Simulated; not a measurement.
# Pb4F12, a composed functional: a self-consistent calculation at fixed positions

Program: an electronic-structure code (development build), plane waves with its own PAW datasets. The cell is a known structure type with other elements put in, at an estimated volume. It was generated, and needn't be a real material.

## Input

Lengths are in Å, energies in eV and positions fractional. Keys for the starting density, mixing and convergence are left out.

```yaml
crystal:
  lattice:
    - [9.064531, 0.0, 0.0]
    - [0.0, 6.258843, 0.0]
    - [0.0, 0.0, 4.645315]
  atoms:
    - { symbol: Pb, position: [0.1582, 0.25, 0.379] }
    - { symbol: Pb, position: [0.3418, 0.75, 0.879] }
    - { symbol: Pb, position: [0.6582, 0.25, 0.121] }
    - { symbol: Pb, position: [0.8418, 0.75, 0.621] }
    - { symbol: F, position: [0.0422, 0.25, 0.101] }
    - { symbol: F, position: [0.4578, 0.75, 0.601] }
    - { symbol: F, position: [0.5422, 0.25, 0.399] }
    - { symbol: F, position: [0.9578, 0.75, 0.899] }
    - { symbol: F, position: [0.1517, 0.5315, 0.3634] }
    - { symbol: F, position: [0.3483, 0.4685, 0.8634] }
    - { symbol: F, position: [0.6517, 0.9685, 0.1366] }
    - { symbol: F, position: [0.8483, 0.0315, 0.6366] }
    - { symbol: F, position: [0.8483, 0.4685, 0.6366] }
    - { symbol: F, position: [0.6517, 0.5315, 0.1366] }
    - { symbol: F, position: [0.3483, 0.0315, 0.8634] }
    - { symbol: F, position: [0.1517, 0.9685, 0.3634] }
kpoints:
  mp_grid: { grid: [2, 3, 4], shift: [0.0, 0.0, 0.5] }
magnetization:
  spin_polarized: false
scf:
  occupations: { method: methfessel_paxton, width: 0.0321 }
  lower_state_search: "off"
hamiltonian:
  pseudopotentials: { kind: paw }
  xc:
    exchange: { pbe: { weight: 1.0, kappa: 0.491, mu: 0.2009 } }
    correlation: pbe
basis:
  ecutwfc: 420
```

## Result

- Free energy: -57063.8431 eV per cell, -3566.4902 eV per atom (its zero depends on the PAW datasets)
- Energy extrapolated to zero smearing: -57063.8429 eV per cell
- Valence electrons: 140
- k-points at the start of the run: 8
- Spin: not polarised

Electrons near each atom are the smooth valence density's integral over a sphere (radii in Å: Pb 1.40, F 0.96). The spheres may overlap, only waves up to 11 Å⁻¹ are summed, and the values aren't ionic charges.

| Atom | Electrons |
|---|---|
| Pb 1 | 13.97 |
| Pb 2 | 13.97 |
| Pb 3 | 13.97 |
| Pb 4 | 13.97 |
| F 5 | 6.98 |
| F 6 | 6.98 |
| F 7 | 6.98 |
| F 8 | 6.98 |
| F 9 | 6.83 |
| F 10 | 6.83 |
| F 11 | 6.83 |
| F 12 | 6.83 |
| F 13 | 6.83 |
| F 14 | 6.83 |
| F 15 | 6.83 |
| F 16 | 6.83 |

Long-wave Fourier components of the smooth valence density, as its integral over the cell times exp(-iG·r), in electrons:

| h k l | d, Å | Re | Im |
|---|---|---|---|
| 2 0 0 | 4.532 | -11.3 | 0.00 |
| 1 0 1 | 4.134 | -14.2 | 0.00 |
| 1 0 -1 | 4.134 | -14.2 | 0.00 |
| 0 1 1 | 3.730 | -31.3 | 0.00 |
| 0 1 -1 | 3.730 | 31.3 | 0.00 |
| 2 1 0 | 3.671 | -35.3 | 0.00 |
| 2 -1 0 | 3.671 | 35.3 | 0.00 |
| 1 1 1 | 3.450 | 10.9 | 0.00 |
| 1 1 -1 | 3.450 | 10.9 | 0.00 |
| 1 -1 1 | 3.450 | -10.9 | 0.00 |
| 1 -1 -1 | 3.450 | -10.9 | 0.00 |
| 2 0 1 | 3.244 | -59.3 | 0.00 |
| 2 0 -1 | 3.244 | 59.3 | 0.00 |
| 0 2 0 | 3.129 | -12.0 | 0.00 |

This state isn't known to be the ground state.
